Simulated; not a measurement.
# V4Fe4, a composed functional: a self-consistent calculation at fixed positions

Program: an electronic-structure code (development build), plane waves with its own PAW datasets. The cell is strained, with displaced atoms. It was generated, and needn't be a real material.

## Input

Lengths are in Å, energies in eV and positions fractional. Keys for the starting density, mixing and convergence are left out.

```yaml
crystal:
  lattice:
    - [2.918165, -0.039332, -2.878017]
    - [0.006366, 5.732709, 0.08503]
    - [2.946105, 0.045698, 2.905957]
  atoms:
    - { symbol: V, position: [0.032606, 0.234476, 0.507797] }
    - { symbol: V, position: [0.014978, 0.751216, 0.523819] }
    - { symbol: V, position: [0.479138, 0.240347, 0.012148] }
    - { symbol: V, position: [0.506756, 0.7437, 0.985936] }
    - { symbol: Fe, position: [0.998955, 0.985027, 0.982363] }
    - { symbol: Fe, position: [0.979302, 0.509979, 0.973336] }
    - { symbol: Fe, position: [0.500709, 0.995873, 0.473733] }
    - { symbol: Fe, position: [0.518284, 0.494455, 0.480215] }
kpoints:
  mp_grid: { grid: [5, 3, 4], shift: [0.0, 0.5, 0.0] }
magnetization:
  spin_polarized: false
scf:
  occupations: { method: cold, width: 0.2435 }
  lower_state_search: "off"
hamiltonian:
  pseudopotentials: { kind: paw }
  xc: { exchange: b88, correlation: pbe }
basis:
  ecutwfc: 420
```

## Result

- Free energy: -29624.6330 eV per cell, -3703.0791 eV per atom (its zero depends on the PAW datasets)
- Energy extrapolated to zero smearing: -29624.5816 eV per cell
- Valence electrons: 116
- k-points at the start of the run: 31
- Spin: not polarised

Electrons near each atom are the smooth valence density's integral over a sphere (radii in Å: V 1.40, Fe 1.40). The spheres may overlap, only waves up to 11 Å⁻¹ are summed, and the values aren't ionic charges.

| Atom | Electrons |
|---|---|
| V 1 | 12.54 |
| V 2 | 12.65 |
| V 3 | 12.54 |
| V 4 | 12.61 |
| Fe 5 | 16.20 |
| Fe 6 | 16.13 |
| Fe 7 | 16.19 |
| Fe 8 | 16.07 |

Long-wave Fourier components of the smooth valence density, as the integral over the cell of the density times exp(-iG·r), in electrons:

| h k l | d, Å | Re | Im |
|---|---|---|---|
| 0 1 0 | 5.731 | 1.39 | 2.20 |
| 0 0 1 | 4.137 | 0.07 | 1.99 |
| 1 0 0 | 4.098 | -0.18 | -0.51 |
| 0 1 1 | 3.391 | -3.32 | 0.87 |
| 1 -1 0 | 3.365 | 3.37 | -5.29 |
| 0 1 -1 | 3.319 | 2.02 | 3.25 |
| 1 1 0 | 3.303 | -1.86 | -0.99 |
| 1 0 1 | 2.932 | 12.3 | 9.89 |
| 1 0 -1 | 2.891 | 12.3 | -6.00 |
| 0 2 0 | 2.865 | 12.3 | -1.04 |
| 1 1 1 | 2.612 | -1.04 | 1.37 |
| 1 -1 -1 | 2.612 | 0.00 | -1.33 |
| 1 -1 1 | 2.608 | -0.33 | -1.53 |
| 1 1 -1 | 2.551 | -1.66 | 1.30 |

This state isn't known to be the ground state. Spin polarisation was switched off, and a magnetic state may lie much lower.
